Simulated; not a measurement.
# CdPtC6N6, a composed functional: a self-consistent calculation at fixed positions

Program: an electronic-structure code (development build), plane waves with its own PAW datasets. The cell is a known structure type with other elements put in, at an estimated volume. It was generated, and needn't be a real material.

## Input

Lengths are in Å, energies in eV and positions fractional. Keys for the starting density, mixing and convergence are left out.

```yaml
crystal:
  lattice:
    - [0.0, 5.471522, 5.471522]
    - [5.471522, 0.0, 5.471522]
    - [5.471522, 5.471522, 0.0]
  atoms:
    - { symbol: Cd, position: [0.5, 0.5, 0.5] }
    - { symbol: Pt, position: [0.0, 0.0, 0.0] }
    - { symbol: C, position: [0.193, 0.193, 0.807] }
    - { symbol: C, position: [0.807, 0.807, 0.193] }
    - { symbol: C, position: [0.807, 0.193, 0.193] }
    - { symbol: C, position: [0.193, 0.807, 0.807] }
    - { symbol: C, position: [0.193, 0.807, 0.193] }
    - { symbol: C, position: [0.807, 0.193, 0.807] }
    - { symbol: "N", position: [0.2969, 0.2969, 0.7031] }
    - { symbol: "N", position: [0.7031, 0.7031, 0.2969] }
    - { symbol: "N", position: [0.7031, 0.2969, 0.2969] }
    - { symbol: "N", position: [0.2969, 0.7031, 0.7031] }
    - { symbol: "N", position: [0.2969, 0.7031, 0.2969] }
    - { symbol: "N", position: [0.7031, 0.2969, 0.7031] }
kpoints:
  mp_grid: { grid: [3, 3, 3], shift: [0.0, 0.0, 0.0] }
magnetization:
  spin_polarized: false
scf:
  occupations: { method: fermi_dirac, width: 0.0108 }
  lower_state_search: "off"
hamiltonian:
  pseudopotentials: { kind: paw }
  xc:
    exchange: { pbe: { weight: 1.0, kappa: 0.661, mu: 0.2783 } }
    correlation: { pbe: { weight: 1.0, beta: 0.0589 } }
basis:
  ecutwfc: 420
```

## Result

- Free energy: -24744.0178 eV per cell, -1767.4298 eV per atom (its zero depends on the PAW datasets)
- Energy extrapolated to zero smearing: -24744.0178 eV per cell
- Valence electrons: 92
- k-points at the start of the run: 4
- Spin: not polarised

Electrons near each atom are the smooth valence density's integral over a sphere (radii in Å: Cd 1.40, Pt 1.40, C 1.06, N 1.02). The spheres may overlap, only waves up to 11 Å⁻¹ are summed, and the values aren't ionic charges.

| Atom | Electrons |
|---|---|
| Cd 1 | 18.90 |
| Pt 2 | 17.28 |
| C 3 | 4.69 |
| C 4 | 4.69 |
| C 5 | 4.69 |
| C 6 | 4.69 |
| C 7 | 4.69 |
| C 8 | 4.69 |
| N 9 | 5.38 |
| N 10 | 5.38 |
| N 11 | 5.38 |
| N 12 | 5.38 |
| N 13 | 5.38 |
| N 14 | 5.38 |

Long-wave Fourier components of the smooth valence density, as its integral over the cell times exp(-iG·r), in electrons:

| h k l | d, Å | Re | Im |
|---|---|---|---|
| 0 1 0 | 6.318 | -2.99 | 0.00 |
| 1 0 0 | 6.318 | -2.99 | 0.00 |
| 1 1 1 | 6.318 | -2.99 | 0.00 |
| 0 0 1 | 6.318 | -2.99 | 0.00 |
| 0 1 1 | 5.471 | 51.1 | 0.00 |
| 1 0 1 | 5.471 | 51.1 | 0.00 |
| 1 1 0 | 5.471 | 51.1 | 0.00 |
| 1 -1 0 | 3.869 | 20.3 | 0.00 |
| 0 1 -1 | 3.869 | 20.3 | 0.00 |
| 1 0 -1 | 3.869 | 20.3 | 0.00 |
| 1 1 2 | 3.869 | 20.3 | 0.00 |
| 1 2 1 | 3.869 | 20.3 | 0.00 |
| 2 1 1 | 3.869 | 20.3 | 0.00 |
| 0 2 1 | 3.300 | -2.11 | 0.00 |

This state isn't known to be the ground state.
